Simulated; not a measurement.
# V, PBE: a self-consistent calculation at fixed positions

Program: an electronic-structure code (development build), plane waves with its own PAW datasets. The system is an isolated atom, molecule or cluster in a periodic box.

## Input

Lengths are in Å, energies in eV and positions fractional. Keys for the starting density, mixing and convergence are left out.

```yaml
crystal:
  lattice:
    - [11.245806, 0.0, 0.0]
    - [0.0, 11.339615, 0.0]
    - [0.0, 0.0, 11.60899]
  atoms:
    - { symbol: V, position: [0.5, 0.5, 0.5], spin: 3.0 }
kpoints:
  mp_grid: { grid: [1, 1, 1], shift: [0.0, 0.0, 0.0] }
magnetization:
  spin_polarized: true
scf:
  occupations: { method: gaussian, width: 0.0106 }
hamiltonian:
  pseudopotentials: { kind: paw }
  xc: pbe
basis:
  ecutwfc: 420
```

## Result

- Free energy: -2907.0289 eV per cell, -2907.0289 eV per atom (its zero depends on the PAW datasets)
- Energy extrapolated to zero smearing: -2907.0289 eV per cell
- Valence electrons: 13
- k-points at the start of the run: 1
- Spin: collinear
- Total spin moment of the cell: about 5.0 μB

Electrons near each atom are the smooth valence density's integral over a sphere (radii in Å: V 1.40). The spheres may overlap, only waves up to 11 Å⁻¹ are summed, and the values aren't ionic charges. The spin moments are the program's own, from other spheres that don't overlap.

| Atom | Electrons | Spin moment, μB |
|---|---|---|
| V 1 | 11.68 | 5.00 |

Long-wave Fourier components of the smooth valence density, as its integral over the cell times exp(-iG·r), in electrons:

| h k l | d, Å | Re | Im |
|---|---|---|---|
| 0 0 1 | 11.609 | -12.5 | 0.00 |
| 0 1 0 | 11.340 | -12.5 | 0.00 |
| 1 0 0 | 11.246 | -12.5 | 0.00 |
| 0 1 1 | 8.112 | 12.0 | 0.00 |
| 0 1 -1 | 8.112 | 12.0 | 0.00 |
| 1 0 1 | 8.077 | 12.0 | 0.00 |
| 1 0 -1 | 8.077 | 12.0 | 0.00 |
| 1 1 0 | 7.985 | 12.0 | 0.00 |
| 1 -1 0 | 7.985 | 12.0 | 0.00 |
| 1 1 1 | 6.579 | -11.6 | 0.00 |
| 1 1 -1 | 6.579 | -11.6 | 0.00 |
| 1 -1 1 | 6.579 | -11.6 | 0.00 |
| 1 -1 -1 | 6.579 | -11.6 | 0.00 |
| 0 0 2 | 5.804 | 11.2 | 0.00 |

This state isn't known to be the ground state.
